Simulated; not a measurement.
# La2Mn2O6, r2SCAN: a self-consistent calculation at fixed positions

Program: an electronic-structure code (development build), plane waves with its own PAW datasets. The cell is a known structure type with other elements put in, at an estimated volume. It was generated, and needn't be a real material.

## Input

Lengths are in Å, energies in eV and positions fractional. Keys for the starting density, mixing and convergence are left out.

```yaml
crystal:
  lattice:
    - [3.893692, 0.0, 0.0]
    - [0.0, 7.787384, 0.0]
    - [0.0, 0.0, 3.893692]
  atoms:
    - { symbol: La, position: [0.0, 0.0, 0.0] }
    - { symbol: La, position: [0.0, 0.5, 0.0] }
    - { symbol: Mn, position: [0.5, 0.25, 0.5], spin: 4.5 }
    - { symbol: Mn, position: [0.5, 0.75, 0.5], spin: 4.5 }
    - { symbol: O, position: [0.5, 0.25, 0.0] }
    - { symbol: O, position: [0.5, 0.75, 0.0] }
    - { symbol: O, position: [0.0, 0.25, 0.5] }
    - { symbol: O, position: [0.0, 0.75, 0.5] }
    - { symbol: O, position: [0.5, 0.0, 0.5] }
    - { symbol: O, position: [0.5, 0.5, 0.5] }
kpoints:
  mp_grid: { grid: [5, 3, 5], shift: [0.5, 0.5, 0.5] }
magnetization:
  spin_polarized: true
scf:
  occupations: { method: fermi_dirac, width: 0.0247 }
hamiltonian:
  pseudopotentials: { kind: paw }
  xc: r2scan
basis:
  ecutwfc: 500
```

## Result

- Free energy: -23762.9777 eV per cell, -2376.2978 eV per atom (its zero depends on the PAW datasets)
- Energy extrapolated to zero smearing: -23762.9763 eV per cell
- Valence electrons: 88
- k-points at the start of the run: 12
- Spin: collinear
- Total spin moment of the cell: about 8.0 μB

Electrons near each atom are the smooth valence density's integral over a sphere (radii in Å: La 1.40, Mn 1.40, O 0.95). The spheres may overlap, only waves up to 11 Å⁻¹ are summed, and the values aren't ionic charges. The spin moments are the program's own, from other spheres that don't overlap.

| Atom | Electrons | Spin moment, μB |
|---|---|---|
| La 1 | 8.06 | 0.02 |
| La 2 | 8.06 | 0.02 |
| Mn 3 | 15.49 | 3.33 |
| Mn 4 | 15.49 | 3.33 |
| O 5 | 5.76 | 0.04 |
| O 6 | 5.76 | 0.04 |
| O 7 | 5.76 | 0.04 |
| O 8 | 5.76 | 0.04 |
| O 9 | 5.76 | 0.04 |
| O 10 | 5.76 | 0.04 |

Long-wave Fourier components of the smooth valence density, as its integral over the cell times exp(-iG·r), in electrons:

| h k l | d, Å | Re | Im |
|---|---|---|---|
| 0 0 1 | 3.894 | -22.3 | 0.00 |
| 0 2 0 | 3.894 | -22.3 | 0.00 |
| 1 0 0 | 3.894 | -22.3 | 0.00 |
| 0 2 1 | 2.753 | 17.7 | 0.00 |
| 0 2 -1 | 2.753 | 17.7 | 0.00 |
| 1 0 1 | 2.753 | 17.7 | 0.00 |
| 1 0 -1 | 2.753 | 17.7 | 0.00 |
| 1 2 0 | 2.753 | 17.7 | 0.00 |
| 1 -2 0 | 2.753 | 17.7 | 0.00 |
| 1 2 1 | 2.248 | 8.73 | 0.00 |
| 1 2 -1 | 2.248 | 8.73 | 0.00 |
| 1 -2 1 | 2.248 | 8.73 | 0.00 |
| 1 -2 -1 | 2.248 | 8.73 | 0.00 |
| 0 0 2 | 1.947 | 34.7 | 0.00 |

This state isn't known to be the ground state.
